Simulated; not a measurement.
# Ag3Sn3Lu3, r2SCAN: a self-consistent calculation at fixed positions

Program: an electronic-structure code (development build), plane waves with its own PAW datasets. The cell is a known structure type with other elements put in, then strained and with its atoms displaced. It was generated, and needn't be a real material.

## Input

Lengths are in Å, energies in eV and positions fractional. Keys for the starting density, mixing and convergence are left out.

```yaml
crystal:
  lattice:
    - [2.42887, 4.208288, -8.9e-05]
    - [-2.428614, 4.208141, 8.0e-05]
    - [-0.000385, -1.1e-05, 11.023537]
  atoms:
    - { symbol: Ag, position: [0.326868, 0.357899, 0.177641] }
    - { symbol: Ag, position: [0.348468, 0.358266, 0.814503] }
    - { symbol: Sn, position: [0.312486, 0.395229, 0.467064] }
    - { symbol: Lu, position: [0.043018, 0.956965, 0.343121] }
    - { symbol: Lu, position: [0.069152, 0.975131, 0.64923] }
    - { symbol: Lu, position: [0.000105, 0.965619, 0.984391] }
    - { symbol: Ag, position: [0.628305, 0.732041, 0.513545] }
    - { symbol: Sn, position: [0.683989, 0.664426, 0.130897] }
    - { symbol: Sn, position: [0.740956, 0.678867, 0.855137] }
kpoints:
  mp_grid: { grid: [4, 4, 2], shift: [0.0, 0.0, 0.5] }
magnetization:
  spin_polarized: false
scf:
  occupations: { method: cold, width: 0.0529 }
  lower_state_search: "off"
hamiltonian:
  pseudopotentials: { kind: paw }
  xc: r2scan
basis:
  ecutwfc: 500
```

## Result

- Free energy: -85160.8102 eV per cell, -9462.3122 eV per atom (its zero depends on the PAW datasets)
- Energy extrapolated to zero smearing: -85160.8086 eV per cell
- Valence electrons: 174
- k-points at the start of the run: 16
- Spin: not polarised

Electrons near each atom are the smooth valence density's integral over a sphere (radii in Å: Ag 1.40, Sn 1.40, Lu 1.40). The spheres may overlap, only waves up to 11 Å⁻¹ are summed, and the values aren't ionic charges.

| Atom | Electrons |
|---|---|
| Ag 1 | 18.08 |
| Ag 2 | 18.12 |
| Sn 3 | 12.39 |
| Lu 4 | 22.77 |
| Lu 5 | 22.71 |
| Lu 6 | 22.81 |
| Ag 7 | 18.16 |
| Sn 8 | 12.31 |
| Sn 9 | 12.40 |

Long-wave Fourier components of the smooth valence density, as the integral over the cell of the density times exp(-iG·r), in electrons:

| h k l | d, Å | Re | Im |
|---|---|---|---|
| 0 0 1 | 11.024 | -2.38 | 1.65 |
| 0 0 2 | 5.512 | 8.01 | 4.00 |
| 1 1 0 | 4.208 | 21.2 | 12.4 |
| 1 0 0 | 4.207 | 22.4 | -18.6 |
| 0 1 0 | 4.207 | 19.8 | 16.2 |
| 1 1 -1 | 3.932 | -8.23 | 13.0 |
| 1 1 1 | 3.932 | -0.59 | 11.9 |
| 1 0 -1 | 3.931 | 5.48 | 6.76 |
| 1 0 1 | 3.931 | 0.61 | 9.17 |
| 0 1 1 | 3.930 | -8.97 | -4.14 |
| 0 1 -1 | 3.930 | -5.67 | -10.9 |
| 0 0 3 | 3.675 | -10.8 | 1.99 |
| 1 1 -2 | 3.345 | 16.1 | -15.5 |
| 1 1 2 | 3.345 | -11.0 | -8.85 |

This state isn't known to be the ground state.
